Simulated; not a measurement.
# Na2Sm2Cd2Te6, revPBE +U: a self-consistent calculation at fixed positions

Program: an electronic-structure code (development build), plane waves with its own PAW datasets. The cell is a known structure type with other elements put in, at an estimated volume. It was generated, and needn't be a real material.

## Input

Lengths are in Å, energies in eV and positions fractional. Keys for the starting density, mixing and convergence are left out.

```yaml
crystal:
  lattice:
    - [4.463362, 0.0, 0.0]
    - [2.231681, -8.034475, 0.0]
    - [0.0, 0.0, -11.7068]
  atoms:
    - { symbol: Na, position: [0.74568, 0.50864, 0.75] }
    - { symbol: Na, position: [0.25432, 0.49136, 0.25] }
    - { symbol: Sm, position: [0.0, 0.0, 0.5] }
    - { symbol: Sm, position: [0.0, 0.0, 0.0] }
    - { symbol: Cd, position: [0.46032, 0.07936, 0.75] }
    - { symbol: Cd, position: [0.53968, 0.92064, 0.25] }
    - { symbol: Te, position: [0.0644, 0.8712, 0.75] }
    - { symbol: Te, position: [0.9356, 0.1288, 0.25] }
    - { symbol: Te, position: [0.37156, 0.25688, 0.55545] }
    - { symbol: Te, position: [0.62844, 0.74312, 0.05545] }
    - { symbol: Te, position: [0.62844, 0.74312, 0.44455] }
    - { symbol: Te, position: [0.37156, 0.25688, 0.94455] }
kpoints:
  mp_grid: { grid: [4, 3, 2], shift: [0.0, 0.5, 0.5] }
magnetization:
  spin_polarized: false
scf:
  occupations: { method: gaussian, width: 0.0943 }
  lower_state_search: standard
hamiltonian:
  pseudopotentials: { kind: paw }
  xc: revpbe
  hubbard:
    projectors: all-electron-ortho-atomic
    sites: [{ species: Te, l: p, u_eff: 6.27 }]
basis:
  ecutwfc: 420
```

## Result

- Free energy: -77902.9682 eV per cell, -6491.9140 eV per atom (its zero depends on the PAW datasets)
- Energy extrapolated to zero smearing: -77902.8717 eV per cell
- Valence electrons: 186
- k-points at the start of the run: 7
- Spin: not polarised

Electrons near each atom are the smooth valence density's integral over a sphere (radii in Å: Na 1.40, Sm 1.40, Cd 1.40, Te 1.40). The spheres may overlap, only waves up to 11 Å⁻¹ are summed, and the values aren't ionic charges.

| Atom | Electrons |
|---|---|
| Na 1 | 8.04 |
| Na 2 | 8.04 |
| Sm 3 | 13.51 |
| Sm 4 | 13.51 |
| Cd 5 | 18.80 |
| Cd 6 | 18.80 |
| Te 7 | 14.37 |
| Te 8 | 14.37 |
| Te 9 | 14.32 |
| Te 10 | 14.32 |
| Te 11 | 14.32 |
| Te 12 | 14.32 |

Eigenvalues of the Hubbard occupation matrices (for one spin):

- Te 7 5p: 0.82 0.83 0.87
- Te 8 5p: 0.82 0.83 0.87
- Te 9 5p: 0.79 0.83 0.86
- Te 10 5p: 0.79 0.83 0.86
- Te 11 5p: 0.79 0.83 0.86
- Te 12 5p: 0.79 0.83 0.86

Long-wave Fourier components of the smooth valence density, as its integral over the cell times exp(-iG·r), in electrons:

| h k l | d, Å | Re | Im |
|---|---|---|---|
| 0 1 0 | 8.034 | 62.2 | 0.00 |
| 0 1 1 | 6.624 | 15.3 | 0.00 |
| 0 1 -1 | 6.624 | -15.3 | 0.00 |
| 0 0 2 | 5.853 | -10.2 | 0.00 |
| 0 1 2 | 4.731 | -9.93 | 0.00 |
| 0 1 -2 | 4.731 | -9.93 | 0.00 |
| 1 0 0 | 4.301 | -20.5 | 0.00 |
| 1 1 0 | 4.301 | -20.5 | 0.00 |
| 1 0 1 | 4.037 | 14.2 | 0.00 |
| 1 0 -1 | 4.037 | -14.2 | 0.00 |
| 1 1 1 | 4.037 | -14.2 | 0.00 |
| 1 1 -1 | 4.037 | 14.2 | 0.00 |
| 0 2 0 | 4.017 | 4.97 | 0.00 |
| 0 2 1 | 3.800 | 3.17 | 0.00 |

This state isn't known to be the ground state.
